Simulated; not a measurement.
# FeCrF5, PBE +U with spin-orbit coupling: a self-consistent calculation at fixed positions

Program: an electronic-structure code (development build), plane waves with its own PAW datasets. The cell is a known structure type with other elements put in, at an estimated volume. It was generated, and needn't be a real material.

## Input

Lengths are in Å, energies in eV and positions fractional. Keys for the starting density, mixing and convergence are left out.

```yaml
crystal:
  lattice:
    - [0.0, 0.0, 3.48318952]
    - [3.63696282, -3.03679979, 1.74159476]
    - [3.63696282, 3.03679979, -1.74159476]
  atoms:
    - { symbol: Fe, position: [0.0, 0.0, 0.0], spin: 4, spin_axis: [-0.36723, 0.42237, 0.8287] }
    - { symbol: Cr, position: [0.0, 0.5, 0.5], spin: 3, spin_axis: [0.49195, 0.86129, 0.12716] }
    - { symbol: F, position: [0.0, 0.742, 0.742] }
    - { symbol: F, position: [0.0, 0.258, 0.258] }
    - { symbol: F, position: [0.5, 0.5, 0.5] }
    - { symbol: F, position: [0.709, 0.791, 0.209] }
    - { symbol: F, position: [0.291, 0.209, 0.791] }
kpoints:
  mp_grid: { grid: [6, 4, 4], shift: [0.5, 0.0, 0.0] }
magnetization:
  noncollinear: true
  spin_orbit: true
scf:
  occupations: { method: fermi_dirac }
hamiltonian:
  pseudopotentials: { kind: paw_fr }
  xc: pbe
  hubbard:
    projectors: all-electron-ortho-atomic
    sites: [{ species: Cr, l: d, u_eff: 2.65 }]
basis:
  ecutwfc: 420
```

## Result

- Free energy: -11899.3738 eV per cell, -1699.9105 eV per atom (its zero depends on the PAW datasets)
- Energy extrapolated to zero smearing: -11899.3620 eV per cell
- Valence electrons: 65
- k-points at the start of the run: 48
- Spin: spinor wavefunctions
- Total spin moment of the cell: about (-1.0, 0.0, 0.0) μB

Electrons near each atom are the smooth valence density's integral over a sphere (radii in Å: Fe 1.40, Cr 1.40, F 0.96). The spheres may overlap, only waves up to 11 Å⁻¹ are summed, and the values aren't ionic charges. The spin moments are the program's own, under a smooth weight round each atom that overlaps its neighbours', so an atom can show some of a neighbour's spin and they needn't add up to the total.

| Atom | Electrons | Spin moment (x, y, z), μB |
|---|---|---|
| Fe 1 | 15.66 | -3.41, 0.02, -0.04 |
| Cr 2 | 16.57 | 2.46, -0.01, 0.04 |
| F 3 | 6.84 | -0.01, 0.00, 0.00 |
| F 4 | 6.84 | -0.01, 0.00, 0.00 |
| F 5 | 6.93 | 0.59, 0.00, 0.01 |
| F 6 | 6.82 | 0.07, 0.00, 0.00 |
| F 7 | 6.82 | 0.07, 0.00, 0.00 |

Eigenvalues of the Hubbard occupation matrices (spin and orbital together):

- Cr 2 3d: 0.11 0.12 0.12 0.23 0.23 0.25 0.27 0.96 0.96 0.97

Long-wave Fourier components of the smooth valence density, as its integral over the cell times exp(-iG·r), in electrons:

| h k l | d, Å | Re | Im |
|---|---|---|---|
| 0 1 0 | 4.662 | -1.66 | 0.00 |
| 0 0 1 | 4.662 | -1.66 | 0.00 |
| 0 1 1 | 3.637 | 28.6 | 0.00 |
| 1 1 0 | 3.142 | -4.08 | 0.00 |
| 1 0 -1 | 3.142 | -4.08 | 0.00 |
| 0 1 -1 | 3.037 | 27.6 | 0.00 |
| 1 0 0 | 3.022 | 23.3 | 0.00 |
| 1 1 -1 | 3.022 | 23.3 | 0.00 |
| 0 2 0 | 2.331 | 4.70 | 0.00 |
| 0 0 2 | 2.331 | 4.70 | 0.00 |
| 1 1 1 | 2.324 | 1.19 | 0.00 |
| 1 2 0 | 2.324 | 1.19 | 0.00 |
| 1 -1 -1 | 2.324 | 1.19 | 0.00 |
| 1 0 -2 | 2.324 | 1.19 | 0.00 |

This state isn't known to be the ground state.
